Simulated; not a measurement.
# Rb2Cl6Re, a composed functional: a self-consistent calculation at fixed positions

Program: an electronic-structure code (development build), plane waves with its own PAW datasets. The cell is a known structure type with other elements put in, then strained and with its atoms displaced. It was generated, and needn't be a real material.

## Input

Lengths are in Å, energies in eV and positions fractional. Keys for the starting density, mixing and convergence are left out.

```yaml
crystal:
  lattice:
    - [0.004565, 5.224585, 5.260974]
    - [5.134374, 0.001425, 5.264115]
    - [5.056024, 5.149375, 0.079775]
  atoms:
    - { symbol: Rb, position: [0.234405, 0.266478, 0.250144] }
    - { symbol: Rb, position: [0.758264, 0.751327, 0.748034] }
    - { symbol: Cl, position: [0.761412, 0.241863, 0.236404] }
    - { symbol: Cl, position: [0.226259, 0.766969, 0.227287] }
    - { symbol: Cl, position: [0.232269, 0.788324, 0.753606] }
    - { symbol: Cl, position: [0.768684, 0.238922, 0.772645] }
    - { symbol: Cl, position: [0.223802, 0.232027, 0.777547] }
    - { symbol: Cl, position: [0.775226, 0.765008, 0.230781] }
    - { symbol: Re, position: [0.006012, 0.99709, 0.981232] }
kpoints:
  mp_grid: { grid: [3, 3, 3], shift: [0.0, 0.0, 0.0] }
magnetization:
  spin_polarized: false
scf:
  occupations: { method: fermi_dirac }
  lower_state_search: "off"
hamiltonian:
  pseudopotentials: { kind: paw }
  xc: { exchange: r2scan, correlation: pbe }
basis:
  ecutwfc: 500
```

## Result

- Free energy: -23948.8008 eV per cell, -2660.9779 eV per atom (its zero depends on the PAW datasets)
- Energy extrapolated to zero smearing: -23948.6175 eV per cell
- Valence electrons: 75
- k-points at the start of the run: 14
- Spin: not polarised

Electrons near each atom are the smooth valence density's integral over a sphere (radii in Å: Rb 1.40, Cl 1.28, Re 1.40). The spheres may overlap, only waves up to 11 Å⁻¹ are summed, and the values aren't ionic charges.

| Atom | Electrons |
|---|---|
| Rb 1 | 7.45 |
| Rb 2 | 7.45 |
| Cl 3 | 6.23 |
| Cl 4 | 6.26 |
| Cl 5 | 6.35 |
| Cl 6 | 6.30 |
| Cl 7 | 6.28 |
| Cl 8 | 6.26 |
| Re 9 | 13.56 |

Long-wave Fourier components of the smooth valence density, as its integral over the cell times exp(-iG·r), in electrons:

| h k l | d, Å | Re | Im |
|---|---|---|---|
| 0 1 0 | 5.997 | 15.8 | 0.03 |
| 1 1 1 | 5.997 | 17.0 | 1.02 |
| 1 0 0 | 5.991 | 18.1 | -0.31 |
| 0 0 1 | 5.876 | 16.3 | 1.28 |
| 1 1 0 | 5.222 | 10.2 | -0.80 |
| 1 0 1 | 5.185 | 10.3 | 0.71 |
| 0 1 1 | 5.092 | 9.99 | 2.58 |
| 2 1 1 | 3.707 | 11.9 | 0.32 |
| 1 2 1 | 3.675 | 11.5 | 1.34 |
| 1 -1 0 | 3.660 | 11.4 | -1.09 |
| 0 1 -1 | 3.652 | 11.3 | -2.85 |
| 1 0 -1 | 3.616 | 11.3 | -1.35 |
| 1 1 2 | 3.607 | 11.3 | 1.64 |
| 2 2 1 | 3.162 | 9.01 | 0.49 |

This state isn't known to be the ground state.
